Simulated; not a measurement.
# P2Cs2Mn2, PBE with spin-orbit coupling: a self-consistent calculation at fixed positions

Program: an electronic-structure code (development build), plane waves with its own PAW datasets. The cell matches entry 1521905 of the Crystallography Open Database, at 1.041 times its volume per atom.

## Input

Lengths are in Å, energies in eV and positions fractional. Keys for the starting density, mixing and convergence are left out.

```yaml
crystal:
  lattice:
    - [4.337962, 0.0, 0.0]
    - [0.0, 4.337962, 0.0]
    - [0.0, 0.0, 8.855322]
  atoms:
    - { symbol: P, position: [0.0, 0.5, 0.15] }
    - { symbol: P, position: [0.5, 0.0, 0.85] }
    - { symbol: Cs, position: [0.0, 0.5, 0.655] }
    - { symbol: Cs, position: [0.5, 0.0, 0.345] }
    - { symbol: Mn, position: [0.0, 0.0, 0.0] }
    - { symbol: Mn, position: [0.5, 0.5, 0.0] }
kpoints:
  mp_grid: { grid: [4, 4, 2], shift: [0.0, 0.0, 0.5] }
magnetization:
  noncollinear: true
  spin_orbit: true
scf:
  occupations: { method: fermi_dirac }
hamiltonian:
  pseudopotentials: { kind: paw_fr }
  xc: pbe
basis:
  ecutwfc: 420
```

## Result

- Free energy: -20659.1912 eV per cell, -3443.1985 eV per atom (its zero depends on the PAW datasets)
- Energy extrapolated to zero smearing: -20659.0203 eV per cell
- Valence electrons: 58
- k-points at the start of the run: 6
- Spin: spinor wavefunctions, with every site's spin moment under 0.01 μB

Electrons near each atom are the smooth valence density's integral over a sphere (radii in Å: P 1.39, Cs 1.40, Mn 1.40). The spheres may overlap, only waves up to 11 Å⁻¹ are summed, and the values aren't ionic charges.

| Atom | Electrons |
|---|---|
| P 1 | 4.43 |
| P 2 | 4.43 |
| Cs 3 | 6.70 |
| Cs 4 | 6.70 |
| Mn 5 | 14.24 |
| Mn 6 | 14.24 |

Long-wave Fourier components of the smooth valence density, as its integral over the cell times exp(-iG·r), in electrons:

| h k l | d, Å | Re | Im |
|---|---|---|---|
| 0 0 1 | 8.855 | 25.3 | 0.00 |
| 0 0 2 | 4.428 | 18.9 | 0.00 |
| 0 1 1 | 3.896 | 0.00 | -2.89 |
| 0 1 -1 | 3.896 | 0.00 | 2.89 |
| 1 0 1 | 3.896 | 0.00 | 2.89 |
| 1 0 -1 | 3.896 | 0.00 | -2.89 |
| 0 1 2 | 3.099 | 0.00 | 9.46 |
| 0 1 -2 | 3.099 | 0.00 | -9.46 |
| 1 0 2 | 3.099 | 0.00 | -9.46 |
| 1 0 -2 | 3.099 | 0.00 | 9.46 |
| 1 1 0 | 3.067 | 11.0 | 0.00 |
| 1 -1 0 | 3.067 | 11.0 | 0.00 |
| 0 0 3 | 2.952 | 22.9 | 0.00 |
| 1 1 1 | 2.898 | 21.7 | 0.00 |

A later search on this cell and these settings reached a state 399 meV per atom lower, so the state above isn't the ground state.
